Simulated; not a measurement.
# O6Ge3, HSE06: a self-consistent calculation at fixed positions

Program: an electronic-structure code (development build), plane waves with its own PAW datasets. The cell is a known structure type with other elements put in, at an estimated volume. It was generated, and needn't be a real material.

## Input

Lengths are in Å, energies in eV and positions fractional. Keys for the starting density, mixing and convergence are left out.

```yaml
crystal:
  lattice:
    - [2.454789, 4.251818, 0.0]
    - [-2.454789, 4.251818, 0.0]
    - [0.0, 0.0, 5.456689]
  atoms:
    - { symbol: O, position: [0.409, 0.886, 0.767] }
    - { symbol: O, position: [0.705, 0.409, 0.43367] }
    - { symbol: O, position: [0.886, 0.705, 0.10033] }
    - { symbol: O, position: [0.295, 0.114, 0.233] }
    - { symbol: O, position: [0.114, 0.591, 0.56633] }
    - { symbol: O, position: [0.591, 0.295, 0.89967] }
    - { symbol: Ge, position: [0.456, 0.544, 0.6667] }
    - { symbol: Ge, position: [0.0, 0.456, 0.33337] }
    - { symbol: Ge, position: [0.544, 0.0, 3.0e-05] }
kpoints:
  mp_grid: { grid: [3, 3, 2], shift: [0, 0, 0] }
magnetization:
  spin_polarized: false
scf:
  occupations: { method: fermi_dirac, width: 0.0519 }
hamiltonian:
  pseudopotentials: { kind: paw }
  xc: hse06
basis:
  ecutwfc: 420
```

## Result

The hybrid ran on the mesh above. Its free energy and density were then corrected to a 4×4×4 mesh, by adding the change that a PBE run showed between the two meshes.

- Free energy: -16289.4368 eV per cell, -1809.9374 eV per atom (its zero depends on the PAW datasets)
- Valence electrons: 78
- k-points at the start of the run: 6
- Spin: not polarised

Electrons near each atom are the smooth valence density's integral over a sphere (radii in Å: O 0.95, Ge 1.40). The spheres may overlap, only waves up to 11 Å⁻¹ are summed, and the values aren't ionic charges.

| Atom | Electrons |
|---|---|
| O 1 | 6.03 |
| O 2 | 6.03 |
| O 3 | 6.03 |
| O 4 | 6.03 |
| O 5 | 6.03 |
| O 6 | 6.03 |
| Ge 7 | 16.28 |
| Ge 8 | 16.28 |
| Ge 9 | 16.28 |

Long-wave Fourier components of the smooth valence density, as its integral over the cell times exp(-iG·r), in electrons:

| h k l | d, Å | Re | Im |
|---|---|---|---|
| 0 1 0 | 4.252 | -14.0 | 0.00 |
| 1 0 0 | 4.252 | -14.0 | 0.00 |
| 1 1 0 | 4.252 | -14.0 | 0.00 |
| 0 1 1 | 3.354 | 17.9 | 0.00 |
| 0 1 -1 | 3.354 | 33.3 | 0.01 |
| 1 0 1 | 3.354 | -8.98 | -15.5 |
| 1 0 -1 | 3.354 | -16.6 | 28.8 |
| 1 1 1 | 3.354 | -16.6 | 28.8 |
| 1 1 -1 | 3.354 | -8.97 | -15.5 |
| 1 2 0 | 2.455 | -15.7 | -4.49 |
| 1 -1 0 | 2.455 | -15.7 | -4.49 |
| 2 1 0 | 2.455 | -15.7 | 4.49 |
| 0 1 2 | 2.296 | 18.1 | -0.01 |
| 0 1 -2 | 2.296 | -6.76 | 0.01 |

This state isn't known to be the ground state.
